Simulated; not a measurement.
# Lu2Co4, PBE: a self-consistent calculation at fixed positions

Program: an electronic-structure code (development build), plane waves with its own PAW datasets. The cell matches entry 1524387 of the Crystallography Open Database, at 1.047 times its volume per atom.

## Input

Lengths are in Å, energies in eV and positions fractional. Keys for the starting density, mixing and convergence are left out.

```yaml
crystal:
  lattice:
    - [0.0, 3.61686, 3.61686]
    - [3.61686, 0.0, 3.61686]
    - [3.61686, 3.61686, 0.0]
  atoms:
    - { symbol: Lu, position: [0.0, 0.0, 0.0] }
    - { symbol: Lu, position: [0.25, 0.25, 0.25] }
    - { symbol: Co, position: [0.625, 0.625, 0.625] }
    - { symbol: Co, position: [0.125, 0.625, 0.625] }
    - { symbol: Co, position: [0.625, 0.625, 0.125] }
    - { symbol: Co, position: [0.625, 0.125, 0.625] }
kpoints:
  mp_grid: { grid: [4, 4, 4], shift: [0.0, 0.0, 0.0] }
magnetization:
  spin_polarized: false
scf:
  occupations: { method: fermi_dirac }
  lower_state_search: "off"
hamiltonian:
  pseudopotentials: { kind: paw }
  xc: pbe
basis:
  ecutwfc: 420
```

## Result

- Free energy: -49970.7185 eV per cell, -8328.4531 eV per atom (its zero depends on the PAW datasets)
- Energy extrapolated to zero smearing: -49970.5517 eV per cell
- Valence electrons: 118
- k-points at the start of the run: 8
- Spin: not polarised

Electrons near each atom are the smooth valence density's integral over a sphere (radii in Å: Lu 1.40, Co 1.39). The spheres may overlap, only waves up to 11 Å⁻¹ are summed, and the values aren't ionic charges.

| Atom | Electrons |
|---|---|
| Lu 1 | 23.04 |
| Lu 2 | 23.04 |
| Co 3 | 16.74 |
| Co 4 | 16.74 |
| Co 5 | 16.74 |
| Co 6 | 16.74 |

Long-wave Fourier components of the smooth valence density, as its integral over the cell times exp(-iG·r), in electrons:

| h k l | d, Å | Re | Im |
|---|---|---|---|
| 1 1 1 | 4.176 | -0.30 | -0.30 |
| 0 0 1 | 4.176 | -0.30 | 0.30 |
| 0 1 0 | 4.176 | -0.30 | 0.30 |
| 1 0 0 | 4.176 | -0.30 | 0.30 |
| 0 1 -1 | 2.558 | 30.9 | 0.00 |
| 1 0 -1 | 2.558 | 30.9 | 0.00 |
| 1 1 2 | 2.558 | 30.9 | 0.00 |
| 1 2 1 | 2.558 | 30.9 | 0.00 |
| 1 -1 0 | 2.558 | 30.9 | 0.00 |
| 2 1 1 | 2.558 | 30.9 | 0.00 |
| 0 1 2 | 2.181 | 28.1 | 28.1 |
| 0 2 1 | 2.181 | 28.1 | 28.1 |
| 1 0 2 | 2.181 | 28.1 | 28.1 |
| 1 2 0 | 2.181 | 28.1 | 28.1 |

This state isn't known to be the ground state.
